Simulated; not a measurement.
# Na4C8Ag4N8, LDA: a self-consistent calculation at fixed positions

Program: an electronic-structure code (development build), plane waves with its own PAW datasets. The cell is a slab in vacuum. It was generated, and needn't be a real material.

## Input

Lengths are in Å, energies in eV and positions fractional. Keys for the starting density, mixing and convergence are left out.

```yaml
crystal:
  lattice:
    - [3.638036, 0.0, 0.0]
    - [0.39076, -17.1761, 0.0]
    - [0.0, 0.0, 16.237043]
  atoms:
    - { symbol: Na, position: [0.545814, 0.260126, 0.173867] }
    - { symbol: Na, position: [0.000536, 0.270375, 0.383996] }
    - { symbol: Na, position: [0.606629, 0.756907, 0.175816] }
    - { symbol: Na, position: [0.092804, 0.770316, 0.383494] }
    - { symbol: C, position: [0.683009, 0.891497, 0.047586] }
    - { symbol: C, position: [0.150932, 0.905322, 0.257445] }
    - { symbol: C, position: [0.168773, 0.615537, 0.095813] }
    - { symbol: C, position: [0.645159, 0.624658, 0.302323] }
    - { symbol: C, position: [0.972031, 0.110112, 0.09458] }
    - { symbol: C, position: [0.45152, 0.123859, 0.303317] }
    - { symbol: C, position: [0.462643, 0.392278, 0.042158] }
    - { symbol: C, position: [0.953103, 0.401999, 0.254475] }
    - { symbol: Ag, position: [0.327109, 0.500019, 0.072046] }
    - { symbol: Ag, position: [0.796888, 0.512001, 0.280202] }
    - { symbol: Ag, position: [0.835751, 0.003765, 0.074159] }
    - { symbol: Ag, position: [0.298433, 0.014107, 0.275217] }
    - { symbol: "N", position: [0.616616, 0.830494, 0.034111] }
    - { symbol: "N", position: [0.08375, 0.840021, 0.243144] }
    - { symbol: "N", position: [0.096359, 0.676769, 0.1109] }
    - { symbol: "N", position: [0.574131, 0.686887, 0.318497] }
    - { symbol: "N", position: [0.044909, 0.178036, 0.1118] }
    - { symbol: "N", position: [0.51078, 0.187197, 0.318045] }
    - { symbol: "N", position: [0.547925, 0.329719, 0.035315] }
    - { symbol: "N", position: [0.021838, 0.338522, 0.244029] }
kpoints:
  mp_grid: { grid: [5, 1, 1], shift: [0.5, 0.0, 0.0] }
magnetization:
  spin_polarized: false
scf:
  occupations: { method: fermi_dirac, width: 0.0291 }
  lower_state_search: "off"
hamiltonian:
  pseudopotentials: { kind: paw }
  xc: lda
basis:
  ecutwfc: 420
```

## Result

- Free energy: -40623.0464 eV per cell, -1692.6269 eV per atom (its zero depends on the PAW datasets)
- Energy extrapolated to zero smearing: -40623.0463 eV per cell
- Valence electrons: 184
- k-points at the start of the run: 3
- Spin: not polarised

Electrons near each atom are the smooth valence density's integral over a sphere (radii in Å: Na 1.40, C 1.06, Ag 1.40, N 1.02). The spheres may overlap, only waves up to 11 Å⁻¹ are summed, and the values aren't ionic charges.

| Atom | Electrons |
|---|---|
| Na 1 | 8.27 |
| Na 2 | 8.16 |
| Na 3 | 8.26 |
| Na 4 | 8.16 |
| C 5 | 4.86 |
| C 6 | 4.57 |
| C 7 | 4.81 |
| C 8 | 4.74 |
| C 9 | 4.40 |
| C 10 | 4.68 |
| C 11 | 4.85 |
| C 12 | 4.76 |
| Ag 13 | 18.26 |
| Ag 14 | 18.25 |
| Ag 15 | 18.31 |
| Ag 16 | 18.27 |
| N 17 | 5.40 |
| N 18 | 5.26 |
| N 19 | 5.43 |
| N 20 | 5.41 |
| N 21 | 5.10 |
| N 22 | 5.37 |
| N 23 | 5.36 |
| N 24 | 5.39 |

Long-wave Fourier components of the smooth valence density, as its integral over the cell times exp(-iG·r), in electrons:

| h k l | d, Å | Re | Im |
|---|---|---|---|
| 0 1 0 | 17.176 | -0.05 | -0.67 |
| 0 0 1 | 16.237 | 47.6 | -130 |
| 0 1 1 | 11.799 | -0.03 | -0.75 |
| 0 1 -1 | 11.799 | 0.69 | -0.08 |
| 0 2 0 | 8.588 | 21.6 | 1.05 |
| 0 0 2 | 8.118 | -29.7 | -26.0 |
| 0 2 1 | 7.592 | 20.3 | -6.59 |
| 0 2 -1 | 7.592 | 29.5 | 19.6 |
| 0 1 2 | 7.340 | -1.08 | -1.35 |
| 0 1 -2 | 7.340 | -0.44 | 1.08 |
| 0 2 2 | 5.900 | 0.36 | -8.13 |
| 0 2 -2 | 5.900 | -2.49 | 24.3 |
| 0 3 0 | 5.725 | 0.79 | -1.76 |
| 0 0 3 | 5.412 | 36.4 | -17.2 |

This state isn't known to be the ground state.
